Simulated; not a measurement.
# LaSi2, r2SCAN: a self-consistent calculation at fixed positions

Program: an electronic-structure code (development build), plane waves with its own PAW datasets. The cell is a known structure type with other elements put in, at an estimated volume. It was generated, and needn't be a real material.

## Input

Lengths are in Å, energies in eV and positions fractional. Keys for the starting density, mixing and convergence are left out.

```yaml
crystal:
  lattice:
    - [2.273551, 3.937901, 0.0]
    - [-2.273551, 3.937901, 0.0]
    - [0.0, 0.0, 3.753523]
  atoms:
    - { symbol: La, position: [0.0, 0.0, 0.0] }
    - { symbol: Si, position: [0.3333, 0.3334, 0.5] }
    - { symbol: Si, position: [0.6666, 0.6667, 0.5] }
kpoints:
  mp_grid: { grid: [5, 5, 5], shift: [0.0, 0.0, 0.5] }
magnetization:
  spin_polarized: false
scf:
  occupations: { method: fermi_dirac }
  lower_state_search: "off"
hamiltonian:
  pseudopotentials: { kind: paw }
  xc: r2scan
basis:
  ecutwfc: 500
```

## Result

- Free energy: -7544.1824 eV per cell, -2514.7275 eV per atom (its zero depends on the PAW datasets)
- Energy extrapolated to zero smearing: -7544.1559 eV per cell
- Valence electrons: 19
- k-points at the start of the run: 27
- Spin: not polarised

Electrons near each atom are the smooth valence density's integral over a sphere (radii in Å: La 1.40, Si 1.40). The spheres may overlap, only waves up to 11 Å⁻¹ are summed, and the values aren't ionic charges.

| Atom | Electrons |
|---|---|
| La 1 | 8.25 |
| Si 2 | 3.22 |
| Si 3 | 3.22 |

Long-wave Fourier components of the smooth valence density, as the integral over the cell of the density times exp(-iG·r), in electrons:

| h k l | d, Å | Re | Im |
|---|---|---|---|
| 0 1 0 | 3.938 | 3.90 | 0.00 |
| 1 0 0 | 3.938 | 3.90 | 0.00 |
| 1 1 0 | 3.938 | 3.90 | 0.00 |
| 0 0 1 | 3.753 | 2.04 | 0.00 |
| 0 1 1 | 2.717 | 3.97 | 0.00 |
| 0 1 -1 | 2.717 | 3.97 | 0.00 |
| 1 0 1 | 2.717 | 3.97 | 0.00 |
| 1 0 -1 | 2.717 | 3.97 | 0.00 |
| 1 1 1 | 2.717 | 3.97 | 0.00 |
| 1 1 -1 | 2.717 | 3.97 | 0.00 |
| 1 -1 0 | 2.274 | 2.67 | 0.00 |
| 2 1 0 | 2.273 | 2.67 | 0.00 |
| 1 2 0 | 2.273 | 2.67 | 0.00 |
| 0 2 0 | 1.969 | 1.39 | 0.00 |

This state isn't known to be the ground state.
